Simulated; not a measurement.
# Bi2Ru2, a composed functional: a self-consistent calculation at fixed positions

Program: an electronic-structure code (development build), plane waves with its own PAW datasets. The cell is a known structure type with other elements put in, at an estimated volume. It was generated, and needn't be a real material.

## Input

Lengths are in Å, energies in eV and positions fractional. Keys for the starting density, mixing and convergence are left out.

```yaml
crystal:
  lattice:
    - [3.97648827, 0.0, 0.0]
    - [-1.98824413, 3.44374056, 0.0]
    - [0.0, 0.0, 5.5429831]
  atoms:
    - { symbol: Bi, position: [0.3333, 0.6667, 0.25] }
    - { symbol: Bi, position: [0.6666, 0.3333, 0.75] }
    - { symbol: Ru, position: [0.0, 0.0, 0.0], spin: 2.0 }
    - { symbol: Ru, position: [0.0, 0.0, 0.5], spin: 2.0 }
kpoints:
  mp_grid: { grid: [5, 5, 3], shift: [0, 0, 0] }
magnetization:
  spin_polarized: true
scf:
  occupations: { method: fermi_dirac }
hamiltonian:
  pseudopotentials: { kind: paw }
  xc: { exchange: pbesol, correlation: pbesol, exx: { coeff: 0.226 } }
basis:
  ecutwfc: 420
```

## Result

- Free energy: -36228.2422 eV per cell, -9057.0606 eV per atom (its zero depends on the PAW datasets)
- Energy extrapolated to zero smearing: -36228.2320 eV per cell
- Valence electrons: 62
- k-points at the start of the run: 18
- Spin: collinear
- Total spin moment of the cell: about 0.7 μB

Electrons near each atom are the smooth valence density's integral over a sphere (radii in Å: Bi 1.40, Ru 1.40). The spheres may overlap, only waves up to 11 Å⁻¹ are summed, and the values aren't ionic charges. The spin moments are the program's own, from other spheres that don't overlap.

| Atom | Electrons | Spin moment, μB |
|---|---|---|
| Bi 1 | 13.13 | 0.00 |
| Bi 2 | 13.13 | 0.00 |
| Ru 3 | 15.48 | 0.33 |
| Ru 4 | 15.48 | 0.33 |

Long-wave Fourier components of the smooth valence density, as its integral over the cell times exp(-iG·r), in electrons:

| h k l | d, Å | Re | Im |
|---|---|---|---|
| 0 1 0 | 3.444 | 12.8 | 0.00 |
| 1 -1 0 | 3.444 | 12.7 | 0.00 |
| 1 0 0 | 3.444 | 12.7 | 0.00 |
| 0 1 1 | 2.925 | 13.2 | 0.00 |
| 0 1 -1 | 2.925 | -13.2 | 0.00 |
| 1 0 1 | 2.925 | -13.2 | 0.00 |
| 1 0 -1 | 2.925 | 13.2 | 0.00 |
| 1 -1 1 | 2.925 | 13.2 | 0.00 |
| 1 -1 -1 | 2.925 | -13.2 | 0.00 |
| 0 0 2 | 2.772 | 3.59 | 0.00 |
| 0 1 2 | 2.159 | 18.1 | 0.00 |
| 0 1 -2 | 2.159 | 18.1 | 0.00 |
| 1 0 2 | 2.159 | 18.1 | 0.00 |
| 1 0 -2 | 2.159 | 18.1 | 0.00 |

This state isn't known to be the ground state.
